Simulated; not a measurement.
# H2, BLYP: a self-consistent calculation at fixed positions

Program: an electronic-structure code (development build), plane waves with its own PAW datasets. The cell is a crystal's, with a point defect. It was generated, and needn't be a real material.

## Input

Lengths are in Å, energies in eV and positions fractional. Keys for the starting density, mixing and convergence are left out.

```yaml
crystal:
  lattice:
    - [-0.07818, 3.040055, 3.03208]
    - [2.993354, -0.066382, 3.020281]
    - [3.02283, 3.057733, -0.095858]
  atoms:
    - { symbol: H, position: [0.275455, 0.27055, 0.229259] }
    - { symbol: H, position: [0.75261, 0.722946, 0.790532] }
kpoints:
  mp_grid: { grid: [5, 5, 5], shift: [0.0, 0.0, 0.5] }
magnetization:
  spin_polarized: false
scf:
  occupations: { method: cold, width: 0.2833 }
  lower_state_search: "off"
hamiltonian:
  pseudopotentials: { kind: paw }
  xc: blyp
basis:
  ecutwfc: 420
```

## Result

- Free energy: -26.1555 eV per cell, -13.0778 eV per atom (its zero depends on the PAW datasets)
- Energy extrapolated to zero smearing: -26.1580 eV per cell
- Valence electrons: 2
- k-points at the start of the run: 63
- Spin: not polarised

Electrons near each atom are the smooth valence density's integral over a sphere (radii in Å: H 0.66). The spheres may overlap, only waves up to 11 Å⁻¹ are summed, and the values aren't ionic charges.

| Atom | Electrons |
|---|---|
| H 1 | 0.39 |
| H 2 | 0.39 |

Long-wave Fourier components of the smooth valence density, as its integral over the cell times exp(-iG·r), in electrons:

| h k l | d, Å | Re | Im |
|---|---|---|---|
| 0 0 1 | 3.596 | 0.28 | -0.02 |
| 1 0 0 | 3.570 | -0.11 | 0.01 |
| 0 1 0 | 3.550 | -0.21 | 0.00 |
| 1 1 1 | 3.450 | 0.04 | -0.01 |
| 1 0 1 | 3.081 | -1.04 | 0.16 |
| 1 1 0 | 3.072 | -1.02 | 0.07 |
| 0 1 1 | 3.046 | -1.05 | 0.04 |
| 0 1 -1 | 2.206 | 0.63 | 0.05 |
| 1 0 -1 | 2.202 | 0.65 | -0.02 |
| 1 -1 0 | 2.184 | 0.67 | -0.07 |
| 1 1 2 | 2.148 | 0.64 | -0.12 |
| 2 1 1 | 2.146 | 0.63 | -0.14 |
| 1 2 1 | 2.125 | 0.63 | -0.07 |
| 1 1 -1 | 1.881 | -0.22 | 0.00 |

This state isn't known to be the ground state.
